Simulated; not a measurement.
# CoSSn, PBE: a self-consistent calculation at fixed positions

Program: an electronic-structure code (development build), plane waves with its own PAW datasets. The cell is a known structure type with other elements put in, then strained and with its atoms displaced. It was generated, and needn't be a real material.

## Input

Lengths are in Å, energies in eV and positions fractional. Keys for the starting density, mixing and convergence are left out.

```yaml
crystal:
  lattice:
    - [-0.079081, 2.997053, 3.02515]
    - [3.026685, -0.095077, 3.041145]
    - [3.050182, 3.036546, -0.118574]
  atoms:
    - { symbol: Co, position: [0.467292, 0.495811, 0.54166] }
    - { symbol: S, position: [0.206685, 0.250672, 0.260505] }
    - { symbol: Sn, position: [0.983474, 0.999855, 0.00168] }
kpoints:
  mp_grid: { grid: [5, 5, 5], shift: [0.0, 0.0, 0.5] }
magnetization:
  spin_polarized: false
scf:
  occupations: { method: fermi_dirac }
  lower_state_search: "off"
hamiltonian:
  pseudopotentials: { kind: paw }
  xc: pbe
basis:
  ecutwfc: 420
```

## Result

- Free energy: -12050.5662 eV per cell, -4016.8554 eV per atom (its zero depends on the PAW datasets)
- Energy extrapolated to zero smearing: -12050.4869 eV per cell
- Valence electrons: 37
- k-points at the start of the run: 63
- Spin: not polarised

Electrons near each atom are the smooth valence density's integral over a sphere (radii in Å: Co 1.39, S 1.32, Sn 1.40). The spheres may overlap, only waves up to 11 Å⁻¹ are summed, and the values aren't ionic charges.

| Atom | Electrons |
|---|---|
| Co 1 | 16.26 |
| S 2 | 5.36 |
| Sn 3 | 12.23 |

Long-wave Fourier components of the smooth valence density, as its integral over the cell times exp(-iG·r), in electrons:

| h k l | d, Å | Re | Im |
|---|---|---|---|
| 0 0 1 | 3.623 | -4.11 | 0.13 |
| 0 1 0 | 3.587 | -4.36 | -3.67 |
| 1 0 0 | 3.562 | -3.24 | -4.98 |
| 1 1 1 | 3.442 | -5.06 | 4.36 |
| 1 1 0 | 3.089 | 18.1 | 3.10 |
| 0 1 1 | 3.076 | 18.0 | -2.88 |
| 1 0 1 | 3.062 | 18.3 | -0.51 |
| 0 1 -1 | 2.224 | 17.3 | 3.13 |
| 1 0 -1 | 2.217 | 16.4 | 5.81 |
| 1 -1 0 | 2.191 | 17.2 | 2.77 |
| 1 1 2 | 2.150 | 16.6 | -2.30 |
| 1 2 1 | 2.144 | 16.9 | 0.73 |
| 2 1 1 | 2.128 | 16.4 | 3.37 |
| 1 1 -1 | 1.898 | -3.03 | -4.36 |

This state isn't known to be the ground state.
